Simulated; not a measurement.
# K8Ge3As8, PBE: a self-consistent calculation at fixed positions

Program: an electronic-structure code (development build), plane waves with its own PAW datasets. The cell is a crystal's, with a point defect. It was generated, and needn't be a real material.

## Input

Lengths are in Å, energies in eV and positions fractional. Keys for the starting density, mixing and convergence are left out.

```yaml
crystal:
  lattice:
    - [-7.35129, 3.920729, 10.184176]
    - [0.20975, -7.026081, -0.14979]
    - [6.621137, 3.384471, 3.092528]
  atoms:
    - { symbol: K, position: [0.326217, 0.37665, 0.020185] }
    - { symbol: K, position: [0.832929, 0.865245, 0.542537] }
    - { symbol: K, position: [0.170768, 0.144353, 0.449069] }
    - { symbol: K, position: [0.687148, 0.680337, 0.983616] }
    - { symbol: K, position: [0.076125, 0.757584, 0.794756] }
    - { symbol: K, position: [0.581913, 0.284068, 0.296591] }
    - { symbol: K, position: [0.426736, 0.719778, 0.694921] }
    - { symbol: K, position: [0.918566, 0.202943, 0.217422] }
    - { symbol: Ge, position: [0.901212, 0.40712, 0.864264] }
    - { symbol: Ge, position: [0.13968, 0.614713, 0.119953] }
    - { symbol: Ge, position: [0.635152, 0.135484, 0.632598] }
    - { symbol: As, position: [0.447406, 0.206716, 0.651635] }
    - { symbol: As, position: [0.947361, 0.744866, 0.184698] }
    - { symbol: As, position: [0.047649, 0.258277, 0.849155] }
    - { symbol: As, position: [0.551505, 0.757358, 0.307727] }
    - { symbol: As, position: [0.206846, 0.616365, 0.395388] }
    - { symbol: As, position: [0.702728, 0.148666, 0.909928] }
    - { symbol: As, position: [0.302275, 0.861768, 0.092199] }
    - { symbol: As, position: [0.799859, 0.353719, 0.596563] }
kpoints:
  mp_grid: { grid: [2, 3, 3], shift: [0.5, 0.5, 0.5] }
magnetization:
  spin_polarized: false
scf:
  occupations: { method: fermi_dirac }
  lower_state_search: "off"
hamiltonian:
  pseudopotentials: { kind: paw }
  xc: pbe
basis:
  ecutwfc: 420
```

## Result

- Free energy: -64039.3767 eV per cell, -3370.4935 eV per atom (its zero depends on the PAW datasets)
- Energy extrapolated to zero smearing: -64039.1372 eV per cell
- Valence electrons: 234
- k-points at the start of the run: 9
- Spin: not polarised

Electrons near each atom are the smooth valence density's integral over a sphere (radii in Å: K 1.40, Ge 1.40, As 1.40). The spheres may overlap, only waves up to 11 Å⁻¹ are summed, and the values aren't ionic charges.

| Atom | Electrons |
|---|---|
| K 1 | 7.84 |
| K 2 | 7.84 |
| K 3 | 7.83 |
| K 4 | 7.83 |
| K 5 | 7.84 |
| K 6 | 7.80 |
| K 7 | 7.81 |
| K 8 | 7.83 |
| Ge 9 | 12.99 |
| Ge 10 | 13.08 |
| Ge 11 | 13.05 |
| As 12 | 13.75 |
| As 13 | 13.92 |
| As 14 | 14.08 |
| As 15 | 13.80 |
| As 16 | 13.92 |
| As 17 | 14.02 |
| As 18 | 13.90 |
| As 19 | 14.21 |

Long-wave Fourier components of the smooth valence density, as its integral over the cell times exp(-iG·r), in electrons:

| h k l | d, Å | Re | Im |
|---|---|---|---|
| 1 0 0 | 12.172 | 11.3 | 8.82 |
| 0 0 1 | 7.223 | 10.3 | 5.53 |
| 1 0 -1 | 6.832 | 49.7 | -4.82 |
| 1 -1 0 | 6.387 | -55.2 | 6.45 |
| 0 1 -1 | 6.101 | -64.3 | 4.68 |
| 2 0 0 | 6.086 | -1.76 | -9.57 |
| 1 -1 1 | 6.012 | -4.43 | -10.6 |
| 0 1 0 | 5.955 | -9.34 | -8.04 |
| 1 0 1 | 5.735 | -1.70 | -11.1 |
| 2 -1 0 | 5.397 | -2.13 | -4.54 |
| 2 0 -1 | 5.186 | 10.4 | 0.42 |
| 1 1 -1 | 5.028 | -10.9 | -5.28 |
| 2 -1 1 | 4.881 | 1.88 | 8.92 |
| 1 1 0 | 4.694 | 9.42 | 13.7 |

This state isn't known to be the ground state.
